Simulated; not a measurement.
# Ti4Ru4, r2SCAN: a self-consistent calculation at fixed positions

Program: an electronic-structure code (development build), plane waves with its own PAW datasets. The cell is a slab in vacuum. It was generated, and needn't be a real material.

## Input

Lengths are in Å, energies in eV and positions fractional. Keys for the starting density, mixing and convergence are left out.

```yaml
crystal:
  lattice:
    - [3.089215, 0.0, 0.0]
    - [-0.10214, 3.177111, 0.0]
    - [0.0, 0.0, 22.448191]
  atoms:
    - { symbol: Ti, position: [0.480669, 0.438657, 0.093387] }
    - { symbol: Ti, position: [0.395198, 0.427782, 0.221108] }
    - { symbol: Ti, position: [0.321722, 0.352969, 0.360928] }
    - { symbol: Ti, position: [0.221106, 0.231703, 0.501636] }
    - { symbol: Ru, position: [0.996867, 0.960842, 0.033601] }
    - { symbol: Ru, position: [0.851174, 0.905875, 0.160168] }
    - { symbol: Ru, position: [0.889077, 0.858004, 0.294371] }
    - { symbol: Ru, position: [0.774295, 0.867515, 0.431449] }
kpoints:
  mp_grid: { grid: [6, 6, 1], shift: [0.0, 0.0, 0.0] }
magnetization:
  spin_polarized: false
scf:
  occupations: { method: fermi_dirac }
  lower_state_search: "off"
hamiltonian:
  pseudopotentials: { kind: paw }
  xc: r2scan
basis:
  ecutwfc: 500
```

## Result

- Free energy: -33581.9132 eV per cell, -4197.7391 eV per atom (its zero depends on the PAW datasets)
- Energy extrapolated to zero smearing: -33581.8219 eV per cell
- Valence electrons: 112
- k-points at the start of the run: 20
- Spin: not polarised

Electrons near each atom are the smooth valence density's integral over a sphere (radii in Å: Ti 1.40, Ru 1.40). The spheres may overlap, only waves up to 11 Å⁻¹ are summed, and the values aren't ionic charges.

| Atom | Electrons |
|---|---|
| Ti 1 | 11.35 |
| Ti 2 | 11.19 |
| Ti 3 | 11.08 |
| Ti 4 | 10.81 |
| Ru 5 | 15.09 |
| Ru 6 | 15.46 |
| Ru 7 | 15.25 |
| Ru 8 | 15.26 |

Long-wave Fourier components of the smooth valence density, as its integral over the cell times exp(-iG·r), in electrons:

| h k l | d, Å | Re | Im |
|---|---|---|---|
| 0 0 1 | 22.448 | -2.23 | -65.8 |
| 0 0 2 | 11.224 | 7.57 | -3.99 |
| 0 0 3 | 7.483 | -4.98 | -21.3 |
| 0 0 4 | 5.612 | 5.44 | -2.85 |
| 0 0 5 | 4.490 | -3.36 | -10.5 |
| 0 0 6 | 3.741 | 6.92 | -2.89 |
| 0 0 7 | 3.207 | 0.88 | -12.4 |
| 0 1 0 | 3.177 | 13.9 | 3.95 |
| 0 1 1 | 3.146 | 7.56 | 0.65 |
| 0 1 -1 | 3.146 | -5.53 | 8.79 |
| 1 0 0 | 3.088 | 9.65 | 5.12 |
| 1 0 1 | 3.059 | 9.66 | 1.05 |
| 1 0 -1 | 3.059 | -4.10 | 6.32 |
| 0 1 2 | 3.057 | 7.88 | -4.97 |

This state isn't known to be the ground state.
